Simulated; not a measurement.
# W2Dy2O8, r2SCAN: a self-consistent calculation at fixed positions

Program: an electronic-structure code (development build), plane waves with its own PAW datasets. The cell is a known structure type with other elements put in, at an estimated volume. It was generated, and needn't be a real material.

## Input

Lengths are in Å, energies in eV and positions fractional. Keys for the starting density, mixing and convergence are left out.

```yaml
crystal:
  lattice:
    - [0.0, 5.294084, 0.0]
    - [5.294084, 0.0, 0.0]
    - [2.647042, 2.647042, -5.841825]
  atoms:
    - { symbol: W, position: [0.375, 0.125, 0.75] }
    - { symbol: W, position: [0.625, 0.875, 0.25] }
    - { symbol: Dy, position: [0.875, 0.625, 0.75] }
    - { symbol: Dy, position: [0.125, 0.375, 0.25] }
    - { symbol: O, position: [0.2206, 0.346, 0.5866] }
    - { symbol: O, position: [0.846, 0.1928, 0.0866] }
    - { symbol: O, position: [0.6928, 0.0674, 0.5866] }
    - { symbol: O, position: [0.5674, 0.7206, 0.0866] }
    - { symbol: O, position: [0.7794, 0.654, 0.4134] }
    - { symbol: O, position: [0.154, 0.8072, 0.9134] }
    - { symbol: O, position: [0.3072, 0.9326, 0.4134] }
    - { symbol: O, position: [0.4326, 0.2794, 0.9134] }
kpoints:
  mp_grid: { grid: [4, 4, 3], shift: [0.0, 0.0, 0.5] }
magnetization:
  spin_polarized: false
scf:
  occupations: { method: fermi_dirac }
  lower_state_search: standard
hamiltonian:
  pseudopotentials: { kind: paw }
  xc: r2scan
basis:
  ecutwfc: 500
```

## Result

- Free energy: -46582.6459 eV per cell, -3881.8872 eV per atom (its zero depends on the PAW datasets)
- Energy extrapolated to zero smearing: -46582.2613 eV per cell
- Valence electrons: 116
- k-points at the start of the run: 26
- Spin: not polarised

Electrons near each atom are the smooth valence density's integral over a sphere (radii in Å: W 1.40, Dy 1.40, O 0.95). The spheres may overlap, only waves up to 11 Å⁻¹ are summed, and the values aren't ionic charges.

| Atom | Electrons |
|---|---|
| W 1 | 14.64 |
| W 2 | 14.64 |
| Dy 3 | 17.81 |
| Dy 4 | 17.81 |
| O 5 | 5.88 |
| O 6 | 5.88 |
| O 7 | 5.88 |
| O 8 | 5.88 |
| O 9 | 5.88 |
| O 10 | 5.88 |
| O 11 | 5.88 |
| O 12 | 5.88 |

Long-wave Fourier components of the smooth valence density, as its integral over the cell times exp(-iG·r), in electrons:

| h k l | d, Å | Re | Im |
|---|---|---|---|
| 0 1 0 | 4.822 | -2.69 | 0.00 |
| 0 1 1 | 4.822 | -2.69 | 0.00 |
| 1 0 0 | 4.822 | 2.69 | 0.00 |
| 1 0 1 | 4.822 | -2.69 | 0.00 |
| 1 1 0 | 3.152 | -42.5 | 0.00 |
| 1 1 2 | 3.152 | 42.5 | 0.00 |
| 1 -1 1 | 3.152 | 42.5 | 0.00 |
| 1 -1 -1 | 3.152 | -42.5 | 0.00 |
| 0 1 2 | 3.137 | 0.38 | 0.00 |
| 0 1 -1 | 3.137 | 0.38 | 0.00 |
| 1 0 2 | 3.137 | -0.35 | 0.00 |
| 1 0 -1 | 3.137 | 0.35 | 0.00 |
| 0 0 2 | 2.921 | -22.5 | 0.00 |
| 0 2 1 | 2.647 | 16.5 | 0.00 |

This state isn't known to be the ground state.
